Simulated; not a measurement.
# Sm2P2, PBE +U: a self-consistent calculation at fixed positions

Program: an electronic-structure code (development build), plane waves with its own PAW datasets. The cell is a known structure type with other elements put in, at an estimated volume. It was generated, and needn't be a real material.

## Input

Lengths are in Å, energies in eV and positions fractional. Keys for the starting density, mixing and convergence are left out.

```yaml
crystal:
  lattice:
    - [2.86310841, 2.86310841, 0.0]
    - [-2.86310841, 2.86310841, 0.0]
    - [0.0, 0.0, 5.72621682]
  atoms:
    - { symbol: Sm, position: [0.0, 0.0, 0.0], spin: 5.0 }
    - { symbol: Sm, position: [0.5, 0.5, 0.5], spin: -5.0 }
    - { symbol: P, position: [0.0, 0.0, 0.5] }
    - { symbol: P, position: [0.5, 0.5, 0.0] }
kpoints:
  mp_grid: { grid: [5, 5, 3], shift: [0.0, 0.0, 0.0] }
magnetization:
  spin_polarized: true
scf:
  occupations: { method: fermi_dirac }
hamiltonian:
  pseudopotentials: { kind: paw }
  xc: pbe
  hubbard:
    sites: [{ species: Sm, l: f, u_eff: 5.02 }]
    projectors: all-electron-ortho-atomic
basis:
  ecutwfc: 420
```

## Result

- Free energy: -18003.6647 eV per cell, -4500.9162 eV per atom (its zero depends on the PAW datasets)
- Energy extrapolated to zero smearing: -18003.6365 eV per cell
- Valence electrons: 42
- k-points at the start of the run: 38 (the crystal's symmetry wasn't imposed)
- Spin: collinear
- Total spin moment of the cell: about 0.0 μB

Electrons near each atom are the smooth valence density's integral over a sphere (radii in Å: Sm 1.40, P 1.39). The spheres may overlap, only waves up to 11 Å⁻¹ are summed, and the values aren't ionic charges. The spin moments are the program's own, from other spheres that don't overlap.

| Atom | Electrons | Spin moment, μB |
|---|---|---|
| Sm 1 | 13.65 | 5.08 |
| Sm 2 | 13.65 | -5.08 |
| P 3 | 4.63 | 0.04 |
| P 4 | 4.63 | -0.04 |

Long-wave Fourier components of the smooth valence density, as its integral over the cell times exp(-iG·r), in electrons:

| h k l | d, Å | Re | Im |
|---|---|---|---|
| 0 1 1 | 3.306 | 14.3 | 0.00 |
| 0 1 -1 | 3.306 | 14.3 | 0.00 |
| 1 0 1 | 3.306 | 14.3 | 0.00 |
| 1 0 -1 | 3.306 | 14.3 | 0.00 |
| 0 0 2 | 2.863 | 19.7 | 0.00 |
| 1 1 0 | 2.863 | 19.7 | 0.00 |
| 1 -1 0 | 2.863 | 19.7 | 0.00 |
| 0 2 0 | 2.025 | 10.9 | 0.00 |
| 1 1 2 | 2.025 | 10.9 | 0.00 |
| 1 1 -2 | 2.025 | 10.9 | 0.00 |
| 1 -1 2 | 2.025 | 10.9 | 0.00 |
| 1 -1 -2 | 2.025 | 10.9 | 0.00 |
| 2 0 0 | 2.025 | 10.9 | 0.00 |
| 0 1 3 | 1.726 | 7.63 | 0.00 |

This state isn't known to be the ground state. An open f shell has many self-consistent states, and a run often ends in a higher one.
